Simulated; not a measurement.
# MgGa15N16, r2SCAN: a self-consistent calculation at fixed positions

Program: an electronic-structure code (development build), plane waves with its own PAW datasets. The cell is a crystal's, with a point defect. It was generated, and needn't be a real material.

## Input

Lengths are in Å, energies in eV and positions fractional. Keys for the starting density, mixing and convergence are left out.

```yaml
crystal:
  lattice:
    - [6.44385314, 0.0, 0.0]
    - [-3.22192657, 5.58054052, 0.0]
    - [0.0, 0.0, 10.40682282]
  atoms:
    - { symbol: Mg, position: [0.166666667, 0.833333333, 0.0] }
    - { symbol: Ga, position: [0.166666667, 0.833333333, 0.5] }
    - { symbol: Ga, position: [0.166666667, 0.333333333, 0.0] }
    - { symbol: Ga, position: [0.166666667, 0.333333333, 0.5] }
    - { symbol: Ga, position: [0.666666667, 0.833333333, 0.0] }
    - { symbol: Ga, position: [0.666666667, 0.833333333, 0.5] }
    - { symbol: Ga, position: [0.666666667, 0.333333333, 0.0] }
    - { symbol: Ga, position: [0.666666667, 0.333333333, 0.5] }
    - { symbol: Ga, position: [0.333333333, 0.666666667, 0.25] }
    - { symbol: Ga, position: [0.333333333, 0.666666667, 0.75] }
    - { symbol: Ga, position: [0.333333333, 0.166666667, 0.25] }
    - { symbol: Ga, position: [0.333333333, 0.166666667, 0.75] }
    - { symbol: Ga, position: [0.833333333, 0.666666667, 0.25] }
    - { symbol: Ga, position: [0.833333333, 0.666666667, 0.75] }
    - { symbol: Ga, position: [0.833333333, 0.166666667, 0.25] }
    - { symbol: Ga, position: [0.833333333, 0.166666667, 0.75] }
    - { symbol: "N", position: [0.166666667, 0.833333333, 0.187098199], spin: 0.25 }
    - { symbol: "N", position: [0.166666667, 0.833333333, 0.6895] }
    - { symbol: "N", position: [0.166666667, 0.333333333, 0.1895] }
    - { symbol: "N", position: [0.166666667, 0.333333333, 0.6895] }
    - { symbol: "N", position: [0.666666667, 0.833333333, 0.1895] }
    - { symbol: "N", position: [0.666666667, 0.833333333, 0.6895] }
    - { symbol: "N", position: [0.666666667, 0.333333333, 0.1895] }
    - { symbol: "N", position: [0.666666667, 0.333333333, 0.6895] }
    - { symbol: "N", position: [0.333333333, 0.666666667, 0.4395] }
    - { symbol: "N", position: [0.331212059, 0.668787941, 0.940270023], spin: 0.25 }
    - { symbol: "N", position: [0.333333333, 0.166666667, 0.4395] }
    - { symbol: "N", position: [0.331212059, 0.162424117, 0.940270023], spin: 0.25 }
    - { symbol: "N", position: [0.833333333, 0.666666667, 0.4395] }
    - { symbol: "N", position: [0.837575883, 0.668787941, 0.940270023], spin: 0.25 }
    - { symbol: "N", position: [0.833333333, 0.166666667, 0.4395] }
    - { symbol: "N", position: [0.833333333, 0.166666667, 0.9395] }
kpoints:
  mp_grid: { grid: [3, 3, 2], shift: [0.0, 0.0, 0.0] }
magnetization:
  spin_polarized: true
scf:
  occupations: { method: fermi_dirac }
hamiltonian:
  pseudopotentials: { kind: paw }
  xc: r2scan
basis:
  ecutwfc: 500
```

## Result

- Free energy: -64956.5553 eV per cell, -2029.8924 eV per atom (its zero depends on the PAW datasets)
- Energy extrapolated to zero smearing: -64956.4662 eV per cell
- Valence electrons: 285
- k-points at the start of the run: 6
- Spin: collinear, with every site's spin moment under 0.01 μB

Electrons near each atom are the smooth valence density's integral over a sphere (radii in Å: Mg 1.40, Ga 1.40, N 1.02). The spheres may overlap, only waves up to 11 Å⁻¹ are summed, and the values aren't ionic charges.

| Atom | Electrons |
|---|---|
| Mg 1 | 10.31 |
| Ga 2 | 12.82 |
| Ga 3 | 12.80 |
| Ga 4 | 12.83 |
| Ga 5 | 12.80 |
| Ga 6 | 12.83 |
| Ga 7 | 12.80 |
| Ga 8 | 12.83 |
| Ga 9 | 12.82 |
| Ga 10 | 12.82 |
| Ga 11 | 12.82 |
| Ga 12 | 12.82 |
| Ga 13 | 12.82 |
| Ga 14 | 12.82 |
| Ga 15 | 12.84 |
| Ga 16 | 12.84 |
| N 17 | 4.98 |
| N 18 | 5.00 |
| N 19 | 5.00 |
| N 20 | 5.00 |
| N 21 | 5.00 |
| N 22 | 5.00 |
| N 23 | 5.00 |
| N 24 | 5.00 |
| N 25 | 5.00 |
| N 26 | 4.97 |
| N 27 | 5.00 |
| N 28 | 4.97 |
| N 29 | 5.00 |
| N 30 | 4.97 |
| N 31 | 5.01 |
| N 32 | 5.00 |

Long-wave Fourier components of the smooth valence density, as its integral over the cell times exp(-iG·r), in electrons:

| h k l | d, Å | Re | Im |
|---|---|---|---|
| 0 0 1 | 10.407 | -2.70 | -0.04 |
| 1 0 0 | 5.580 | -1.08 | 2.03 |
| 0 1 0 | 5.580 | -1.08 | -2.03 |
| 1 -1 0 | 5.580 | 1.08 | 2.03 |
| 0 0 2 | 5.203 | -2.28 | -0.14 |
| 1 0 1 | 4.918 | -1.01 | 1.97 |
| 1 0 -1 | 4.918 | -1.05 | 1.86 |
| 0 1 1 | 4.918 | -1.05 | -1.86 |
| 0 1 -1 | 4.918 | -1.01 | -1.97 |
| 1 -1 1 | 4.918 | 1.05 | 1.86 |
| 1 -1 -1 | 4.918 | 1.01 | 1.97 |
| 0 1 2 | 3.806 | -0.93 | -1.67 |
| 0 1 -2 | 3.806 | -0.98 | -1.78 |
| 1 0 2 | 3.806 | -0.98 | 1.78 |

This state isn't known to be the ground state.
